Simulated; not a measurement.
# Cr2Zn4, PBE: a self-consistent calculation at fixed positions

Program: an electronic-structure code (development build), plane waves with its own PAW datasets. The cell is a known structure type with other elements put in, then strained and with its atoms displaced. It was generated, and needn't be a real material.

## Input

Lengths are in Å, energies in eV and positions fractional. Keys for the starting density, mixing and convergence are left out.

```yaml
crystal:
  lattice:
    - [-2.532901, 2.52696, 2.171827]
    - [2.53158, -2.525956, 2.169109]
    - [2.541802, 2.534858, -2.170654]
  atoms:
    - { symbol: Cr, position: [0.23621, 0.221982, 0.975158] }
    - { symbol: Cr, position: [0.763627, 0.759058, 0.004518] }
    - { symbol: Zn, position: [0.677983, 0.161477, 0.8203] }
    - { symbol: Zn, position: [0.149538, 0.327231, 0.482036] }
    - { symbol: Zn, position: [0.317058, 0.825867, 0.192849] }
    - { symbol: Zn, position: [0.846583, 0.642874, 0.483712] }
kpoints:
  mp_grid: { grid: [6, 6, 5], shift: [0.0, 0.5, 0.0] }
magnetization:
  spin_polarized: false
scf:
  occupations: { method: fermi_dirac }
  lower_state_search: "off"
hamiltonian:
  pseudopotentials: { kind: paw }
  xc: pbe
basis:
  ecutwfc: 420
```

## Result

- Free energy: -20018.2907 eV per cell, -3336.3818 eV per atom (its zero depends on the PAW datasets)
- Energy extrapolated to zero smearing: -20018.2133 eV per cell
- Valence electrons: 76
- k-points at the start of the run: 90
- Spin: not polarised

Electrons near each atom are the smooth valence density's integral over a sphere (radii in Å: Cr 1.40, Zn 1.40). The spheres may overlap, only waves up to 11 Å⁻¹ are summed, and the values aren't ionic charges.

| Atom | Electrons |
|---|---|
| Cr 1 | 15.49 |
| Cr 2 | 15.55 |
| Zn 3 | 12.84 |
| Zn 4 | 12.80 |
| Zn 5 | 12.73 |
| Zn 6 | 12.75 |

Long-wave Fourier components of the smooth valence density, as its integral over the cell times exp(-iG·r), in electrons:

| h k l | d, Å | Re | Im |
|---|---|---|---|
| 0 0 1 | 3.590 | 9.96 | -0.94 |
| 1 -1 0 | 3.577 | 9.48 | -1.36 |
| 1 0 -1 | 3.299 | 1.59 | 1.66 |
| 0 1 0 | 3.297 | 1.45 | -0.42 |
| 1 0 0 | 3.296 | 4.56 | 0.01 |
| 0 1 -1 | 3.294 | -0.47 | -1.01 |
| 1 -1 -1 | 2.537 | 6.25 | -1.07 |
| 1 -1 1 | 2.531 | 4.27 | 0.38 |
| 1 1 -1 | 2.171 | 12.3 | 1.32 |
| 1 0 -2 | 2.013 | 17.8 | -0.11 |
| 0 1 1 | 2.012 | 22.1 | 1.70 |
| 1 0 1 | 2.010 | -17.7 | -0.41 |
| 0 1 -2 | 2.010 | -20.1 | -0.58 |
| 2 -1 -1 | 2.009 | -21.8 | 1.94 |

This state isn't known to be the ground state.
